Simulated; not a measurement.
# HfClN, r2SCAN: a self-consistent calculation at fixed positions

Program: an electronic-structure code (development build), plane waves with its own PAW datasets. The system is an isolated atom, molecule or cluster in a periodic box.

## Input

Lengths are in Å, energies in eV and positions fractional. Keys for the starting density, mixing and convergence are left out.

```yaml
crystal:
  lattice:
    - [7.941831, 0.0, 0.0]
    - [0.0, 8.684963, 0.0]
    - [0.0, 0.0, 10.603062]
  atoms:
    - { symbol: Hf, position: [0.449108572, 0.58931956, 0.422825157] }
    - { symbol: Cl, position: [0.482137262, 0.5676341, 0.663611852] }
    - { symbol: "N", position: [0.550891428, 0.41068044, 0.336388148] }
kpoints:
  mp_grid: { grid: [1, 1, 1], shift: [0.0, 0.0, 0.0] }
magnetization:
  spin_polarized: false
scf:
  occupations: { method: fermi_dirac }
  lower_state_search: "off"
hamiltonian:
  pseudopotentials: { kind: paw }
  xc: r2scan
basis:
  ecutwfc: 500
```

## Result

- Free energy: -17197.9128 eV per cell, -5732.6376 eV per atom (its zero depends on the PAW datasets)
- Energy extrapolated to zero smearing: -17197.9052 eV per cell
- Valence electrons: 38
- k-points at the start of the run: 1
- Spin: not polarised

Electrons near each atom are the smooth valence density's integral over a sphere (radii in Å: Hf 1.40, Cl 1.28, N 1.02). The spheres may overlap, only waves up to 11 Å⁻¹ are summed, and the values aren't ionic charges.

| Atom | Electrons |
|---|---|
| Hf 1 | 23.95 |
| Cl 2 | 6.16 |
| N 3 | 4.55 |

Long-wave Fourier components of the smooth valence density, as its integral over the cell times exp(-iG·r), in electrons:

| h k l | d, Å | Re | Im |
|---|---|---|---|
| 0 0 1 | 10.603 | -27.8 | -9.86 |
| 0 1 0 | 8.685 | -30.7 | 12.5 |
| 1 0 0 | 7.942 | -33.9 | -6.46 |
| 0 1 1 | 6.719 | 23.5 | -2.91 |
| 0 1 -1 | 6.719 | 21.4 | -18.6 |
| 1 0 1 | 6.356 | 23.6 | 14.7 |
| 1 0 -1 | 6.356 | 26.2 | -2.97 |
| 1 1 0 | 5.861 | 32.5 | -6.09 |
| 1 -1 0 | 5.861 | 22.6 | 16.4 |
| 0 0 2 | 5.301 | 7.63 | 17.0 |
| 1 1 1 | 5.129 | -24.0 | -4.18 |
| 1 1 -1 | 5.129 | -24.1 | 14.2 |
| 1 -1 1 | 5.129 | -14.3 | -19.4 |
| 1 -1 -1 | 5.129 | -18.4 | -9.40 |

This state isn't known to be the ground state.
